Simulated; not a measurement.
# F8Ni2Mn4, PBE +U: a self-consistent calculation at fixed positions

Program: an electronic-structure code (development build), plane waves with its own PAW datasets. The cell is a known structure type with other elements put in, at an estimated volume. It was generated, and needn't be a real material.

## Input

Lengths are in Å, energies in eV and positions fractional. Keys for the starting density, mixing and convergence are left out.

```yaml
crystal:
  lattice:
    - [0.0, 4.45457829, 4.45457829]
    - [4.45457829, 0.0, 4.45457829]
    - [4.45457829, 4.45457829, 0.0]
  atoms:
    - { symbol: F, position: [0.385, 0.385, 0.385] }
    - { symbol: F, position: [0.405, 0.865, 0.865] }
    - { symbol: F, position: [0.385, 0.385, 0.845] }
    - { symbol: F, position: [0.865, 0.405, 0.865] }
    - { symbol: F, position: [0.845, 0.385, 0.385] }
    - { symbol: F, position: [0.865, 0.865, 0.865] }
    - { symbol: F, position: [0.385, 0.845, 0.385] }
    - { symbol: F, position: [0.865, 0.865, 0.405] }
    - { symbol: Ni, position: [0.0, 0.0, 0.0], spin: 2.0 }
    - { symbol: Ni, position: [0.25, 0.25, 0.25], spin: -2.0 }
    - { symbol: Mn, position: [0.625, 0.625, 0.625], spin: 4.5 }
    - { symbol: Mn, position: [0.125, 0.625, 0.625], spin: -4.5 }
    - { symbol: Mn, position: [0.625, 0.625, 0.125], spin: 4.5 }
    - { symbol: Mn, position: [0.625, 0.125, 0.625], spin: -4.5 }
  symmetry: { detect: false, time_reversal: true }
kpoints:
  mp_grid: { grid: [4, 4, 4], shift: [0.0, 0.0, 0.0] }
magnetization:
  spin_polarized: true
scf:
  occupations: { method: cold, width: 0.2266 }
  lower_state_search: "off"
hamiltonian:
  pseudopotentials: { kind: paw }
  xc: pbe
  hubbard:
    projectors: all-electron-ortho-atomic
    sites:
      - { species: Mn, l: d, u_eff: 2.15 }
      - { species: Ni, l: d, u_eff: 4.22 }
total_charge: 1
basis:
  ecutwfc: 420
```

## Result

- Free energy: -33745.5321 eV per cell, -2410.3952 eV per atom (its zero depends on the PAW datasets)
- Energy extrapolated to zero smearing: -33745.5295 eV per cell
- Valence electrons: 151
- k-points at the start of the run: 36
- Spin: collinear
- Total spin moment of the cell: about 0.0 μB

Electrons near each atom are the smooth valence density's integral over a sphere (radii in Å: F 0.96, Ni 1.38, Mn 1.40). The spheres may overlap, only waves up to 11 Å⁻¹ are summed, and the values aren't ionic charges. The spin moments are the program's own, from other spheres that don't overlap.

| Atom | Electrons | Spin moment, μB |
|---|---|---|
| F 1 | 6.73 | -0.03 |
| F 2 | 6.73 | 0.03 |
| F 3 | 6.73 | -0.03 |
| F 4 | 6.73 | 0.03 |
| F 5 | 6.73 | 0.03 |
| F 6 | 6.73 | -0.02 |
| F 7 | 6.73 | 0.02 |
| F 8 | 6.73 | -0.03 |
| Ni 9 | 17.27 | 0.92 |
| Ni 10 | 17.27 | -0.92 |
| Mn 11 | 14.07 | 4.22 |
| Mn 12 | 14.07 | -4.22 |
| Mn 13 | 14.07 | 4.22 |
| Mn 14 | 14.07 | -4.22 |

Long-wave Fourier components of the smooth valence density, as its integral over the cell times exp(-iG·r), in electrons:

| h k l | d, Å | Re | Im |
|---|---|---|---|
| 0 0 1 | 5.144 | -5.35 | 5.35 |
| 0 1 0 | 5.144 | -5.32 | 5.31 |
| 1 0 0 | 5.144 | -5.35 | 5.35 |
| 1 1 1 | 5.144 | -5.31 | -5.32 |
| 1 0 1 | 4.455 | 0.00 | 0.04 |
| 0 1 -1 | 3.150 | 28.6 | 0.03 |
| 1 0 -1 | 3.150 | 28.5 | 0.00 |
| 1 1 2 | 3.150 | 28.6 | 0.03 |
| 1 2 1 | 3.150 | 28.7 | 0.06 |
| 1 -1 0 | 3.150 | 28.6 | -0.03 |
| 2 1 1 | 3.150 | 28.6 | 0.03 |
| 0 1 2 | 2.686 | 25.6 | 25.6 |
| 0 2 1 | 2.686 | 25.6 | 25.7 |
| 1 0 2 | 2.686 | 25.6 | 25.6 |

This state isn't known to be the ground state.
